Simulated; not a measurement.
# Au4Sc, r2SCAN with spin-orbit coupling: a self-consistent calculation at fixed positions

Program: an electronic-structure code (development build), plane waves with its own PAW datasets. The cell is a known structure type with other elements put in, then strained and with its atoms displaced. It was generated, and needn't be a real material.

## Input

Lengths are in Å, energies in eV and positions fractional. Keys for the starting density, mixing and convergence are left out.

```yaml
crystal:
  lattice:
    - [0.014452, -0.008069, 4.012348]
    - [3.233155, -3.334419, 2.024369]
    - [3.14393, 3.259646, -2.001017]
  atoms:
    - { symbol: Au, position: [0.423554, 0.870862, 0.600545] }
    - { symbol: Au, position: [0.244627, 0.443425, 0.820379] }
    - { symbol: Au, position: [0.705276, 0.176166, 0.514981] }
    - { symbol: Au, position: [0.843801, 0.542704, 0.157896] }
    - { symbol: Sc, position: [0.005991, 0.956961, 0.992092] }
kpoints:
  mp_grid: { grid: [5, 4, 4], shift: [0.5, 0.0, 0.0] }
magnetization:
  noncollinear: true
  spin_orbit: true
scf:
  occupations: { method: cold, width: 0.0578 }
hamiltonian:
  pseudopotentials: { kind: paw_fr }
  xc: r2scan
basis:
  ecutwfc: 500
```

## Result

- Free energy: -54694.1546 eV per cell, -10938.8309 eV per atom (its zero depends on the PAW datasets)
- Energy extrapolated to zero smearing: -54694.1548 eV per cell
- Valence electrons: 87
- k-points at the start of the run: 42
- Spin: spinor wavefunctions, with every site's spin moment under 0.01 μB

Electrons near each atom are the smooth valence density's integral over a sphere (radii in Å: Au 1.40, Sc 1.40). The spheres may overlap, only waves up to 11 Å⁻¹ are summed, and the values aren't ionic charges.

| Atom | Electrons |
|---|---|
| Au 1 | 18.22 |
| Au 2 | 18.21 |
| Au 3 | 18.23 |
| Au 4 | 18.05 |
| Sc 5 | 9.99 |

Long-wave Fourier components of the smooth valence density, as its integral over the cell times exp(-iG·r), in electrons:

| h k l | d, Å | Re | Im |
|---|---|---|---|
| 0 1 0 | 4.634 | -3.67 | -1.59 |
| 0 0 1 | 4.529 | -4.26 | 11.8 |
| 1 1 -1 | 3.432 | 4.24 | 0.50 |
| 1 0 0 | 3.420 | -0.46 | 4.07 |
| 1 1 0 | 3.407 | -1.99 | 1.51 |
| 1 0 -1 | 3.385 | 0.84 | 4.88 |
| 0 1 -1 | 3.292 | -20.3 | 0.08 |
| 0 1 1 | 3.188 | -15.2 | 10.9 |
| 1 2 -1 | 2.386 | -14.9 | 8.83 |
| 1 -1 0 | 2.371 | -12.7 | 3.14 |
| 1 2 0 | 2.357 | 31.5 | -11.3 |
| 1 1 -2 | 2.349 | 34.3 | -3.56 |
| 1 0 1 | 2.349 | 32.6 | -13.7 |
| 1 -1 -1 | 2.339 | 36.4 | -5.76 |

This state isn't known to be the ground state.
